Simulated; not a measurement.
# BaMg4Si3, r2SCAN: a self-consistent calculation at fixed positions

Program: an electronic-structure code (development build), plane waves with its own PAW datasets. The cell is strained, with displaced atoms. It was generated, and needn't be a real material.

## Input

Lengths are in Å, energies in eV and positions fractional. Keys for the starting density, mixing and convergence are left out.

```yaml
crystal:
  lattice:
    - [4.632227, 0.010708, -0.127257]
    - [0.010708, 4.735951, 0.021522]
    - [-0.237736, 0.040207, 8.765988]
  atoms:
    - { symbol: Ba, position: [0.990289, 0.990794, 0.000538] }
    - { symbol: Mg, position: [0.973869, 0.46873, 0.293298] }
    - { symbol: Mg, position: [0.530414, 0.973796, 0.307318] }
    - { symbol: Mg, position: [0.977491, 0.501524, 0.662658] }
    - { symbol: Mg, position: [0.505249, 0.000242, 0.675617] }
    - { symbol: Si, position: [0.989253, 0.935858, 0.509883] }
    - { symbol: Si, position: [0.527833, 0.521296, 0.134408] }
    - { symbol: Si, position: [0.482731, 0.562987, 0.861063] }
kpoints:
  mp_grid: { grid: [4, 4, 2], shift: [0.0, 0.5, 0.5] }
magnetization:
  spin_polarized: false
scf:
  occupations: { method: fermi_dirac, width: 0.0692 }
  lower_state_search: "off"
hamiltonian:
  pseudopotentials: { kind: paw }
  xc: r2scan
basis:
  ecutwfc: 500
```

## Result

- Free energy: -15588.8885 eV per cell, -1948.6111 eV per atom (its zero depends on the PAW datasets)
- Energy extrapolated to zero smearing: -15588.8833 eV per cell
- Valence electrons: 62
- k-points at the start of the run: 16
- Spin: not polarised

Electrons near each atom are the smooth valence density's integral over a sphere (radii in Å: Ba 1.40, Mg 1.40, Si 1.40). The spheres may overlap, only waves up to 11 Å⁻¹ are summed, and the values aren't ionic charges.

| Atom | Electrons |
|---|---|
| Ba 1 | 7.40 |
| Mg 2 | 8.95 |
| Mg 3 | 8.91 |
| Mg 4 | 8.93 |
| Mg 5 | 8.92 |
| Si 6 | 3.28 |
| Si 7 | 3.37 |
| Si 8 | 3.27 |

Long-wave Fourier components of the smooth valence density, as the integral over the cell of the density times exp(-iG·r), in electrons:

| h k l | d, Å | Re | Im |
|---|---|---|---|
| 0 0 1 | 8.756 | -5.32 | -1.16 |
| 0 1 0 | 4.736 | 3.71 | 2.56 |
| 1 0 0 | 4.627 | 3.59 | 5.13 |
| 0 0 2 | 4.378 | -14.5 | -4.57 |
| 1 0 -1 | 4.186 | -1.48 | -0.77 |
| 0 1 1 | 4.182 | -0.28 | 0.77 |
| 0 1 -1 | 4.149 | 1.38 | -0.59 |
| 1 0 1 | 4.002 | 2.54 | -1.86 |
| 1 1 0 | 3.318 | -21.0 | -2.81 |
| 1 -1 0 | 3.301 | -21.0 | 2.08 |
| 1 0 -2 | 3.271 | 6.16 | -0.61 |
| 0 1 2 | 3.230 | 5.06 | 2.50 |
| 0 1 -2 | 3.200 | 5.49 | -0.73 |
| 1 1 -1 | 3.137 | 17.1 | -0.44 |

This state isn't known to be the ground state.
